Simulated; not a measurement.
# LiSi3Au, PBE: a self-consistent calculation at fixed positions

Program: an electronic-structure code (development build), plane waves with its own PAW datasets. The cell is a known structure type with other elements put in, at an estimated volume. It was generated, and needn't be a real material.

## Input

Lengths are in Å, energies in eV and positions fractional. Keys for the starting density, mixing and convergence are left out.

```yaml
crystal:
  lattice:
    - [0.0, 4.176844, 0.0]
    - [4.176844, 0.0, 0.0]
    - [2.088422, 2.088422, -5.309763]
  atoms:
    - { symbol: Li, position: [0.626, 0.626, 0.748] }
    - { symbol: Si, position: [0.752, 0.252, 0.496] }
    - { symbol: Si, position: [0.252, 0.752, 0.496] }
    - { symbol: Au, position: [0.0, 0.0, 0.0] }
    - { symbol: Si, position: [0.391, 0.391, 0.218] }
kpoints:
  mp_grid: { grid: [5, 5, 4], shift: [0.0, 0.0, 0.0] }
magnetization:
  spin_polarized: false
scf:
  occupations: { method: cold, width: 0.2418 }
  lower_state_search: "off"
hamiltonian:
  pseudopotentials: { kind: paw }
  xc: pbe
basis:
  ecutwfc: 420
```

## Result

- Free energy: -15259.1959 eV per cell, -3051.8392 eV per atom (its zero depends on the PAW datasets)
- Energy extrapolated to zero smearing: -15259.1943 eV per cell
- Valence electrons: 34
- k-points at the start of the run: 33
- Spin: not polarised

Electrons near each atom are the smooth valence density's integral over a sphere (radii in Å: Li 1.40, Si 1.40, Au 1.40). The spheres may overlap, only waves up to 11 Å⁻¹ are summed, and the values aren't ionic charges.

| Atom | Electrons |
|---|---|
| Li 1 | 3.10 |
| Si 2 | 3.07 |
| Si 3 | 3.07 |
| Au 4 | 17.60 |
| Si 5 | 3.20 |

Long-wave Fourier components of the smooth valence density, as its integral over the cell times exp(-iG·r), in electrons:

| h k l | d, Å | Re | Im |
|---|---|---|---|
| 0 0 1 | 5.310 | 11.4 | -0.23 |
| 0 1 0 | 3.887 | 11.2 | 0.37 |
| 0 1 1 | 3.887 | 11.2 | -0.37 |
| 1 0 0 | 3.887 | 11.2 | 0.37 |
| 1 0 1 | 3.887 | 11.2 | -0.37 |
| 1 1 1 | 2.954 | 12.5 | 0.00 |
| 1 -1 0 | 2.954 | 12.5 | 0.00 |
| 0 1 2 | 2.700 | 12.2 | -0.58 |
| 0 1 -1 | 2.700 | 12.2 | 0.58 |
| 1 0 2 | 2.700 | 12.2 | -0.58 |
| 1 0 -1 | 2.700 | 12.2 | 0.58 |
| 0 0 2 | 2.655 | 9.39 | -0.21 |
| 1 1 0 | 2.581 | 11.3 | -1.16 |
| 1 1 2 | 2.581 | 11.3 | 1.16 |

This state isn't known to be the ground state.
